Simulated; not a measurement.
# InF3, PBE: a self-consistent calculation at fixed positions

Program: an electronic-structure code (development build), plane waves with its own PAW datasets. The system is an isolated atom, molecule or cluster in a periodic box.

## Input

Lengths are in Å, energies in eV and positions fractional. Keys for the starting density, mixing and convergence are left out.

```yaml
crystal:
  lattice:
    - [12.066033, 0.0, 0.0]
    - [0.0, 13.872909, 0.0]
    - [0.0, 0.0, 13.500922]
  atoms:
    - { symbol: In, position: [0.450993862, 0.478149653, 0.544771912] }
    - { symbol: F, position: [0.451143216, 0.458186995, 0.403061889] }
    - { symbol: F, position: [0.535782208, 0.607745804, 0.561937388] }
    - { symbol: F, position: [0.549006138, 0.392254196, 0.596938111] }
kpoints:
  mp_grid: { grid: [1, 1, 1], shift: [0.0, 0.0, 0.0] }
magnetization:
  spin_polarized: false
scf:
  occupations: { method: cold, width: 0.0451 }
  lower_state_search: "off"
hamiltonian:
  pseudopotentials: { kind: paw }
  xc: pbe
basis:
  ecutwfc: 420
```

## Result

- Free energy: -8020.8320 eV per cell, -2005.2080 eV per atom (its zero depends on the PAW datasets)
- Energy extrapolated to zero smearing: -8020.8320 eV per cell
- Valence electrons: 34
- k-points at the start of the run: 1
- Spin: not polarised

Electrons near each atom are the smooth valence density's integral over a sphere (radii in Å: In 1.40, F 0.96). The spheres may overlap, only waves up to 11 Å⁻¹ are summed, and the values aren't ionic charges.

| Atom | Electrons |
|---|---|
| In 1 | 11.83 |
| F 2 | 6.65 |
| F 3 | 6.60 |
| F 4 | 6.72 |

Long-wave Fourier components of the smooth valence density, as its integral over the cell times exp(-iG·r), in electrons:

| h k l | d, Å | Re | Im |
|---|---|---|---|
| 0 1 0 | 13.873 | -29.8 | -3.43 |
| 0 0 1 | 13.501 | -29.7 | 5.94 |
| 1 0 0 | 12.066 | -31.8 | -1.82 |
| 0 1 1 | 9.675 | 26.3 | -1.93 |
| 0 1 -1 | 9.675 | 25.9 | 6.92 |
| 1 1 0 | 9.104 | 27.2 | 5.57 |
| 1 -1 0 | 9.104 | 28.5 | -0.62 |
| 1 0 1 | 8.997 | 25.6 | -3.84 |
| 1 0 -1 | 8.997 | 30.0 | 7.34 |
| 1 1 1 | 7.548 | -22.2 | 0.21 |
| 1 1 -1 | 7.548 | -25.3 | -9.30 |
| 1 -1 1 | 7.548 | -23.2 | 3.51 |
| 1 -1 -1 | 7.548 | -27.0 | -3.65 |
| 0 2 0 | 6.936 | 19.3 | 6.34 |

This state isn't known to be the ground state.
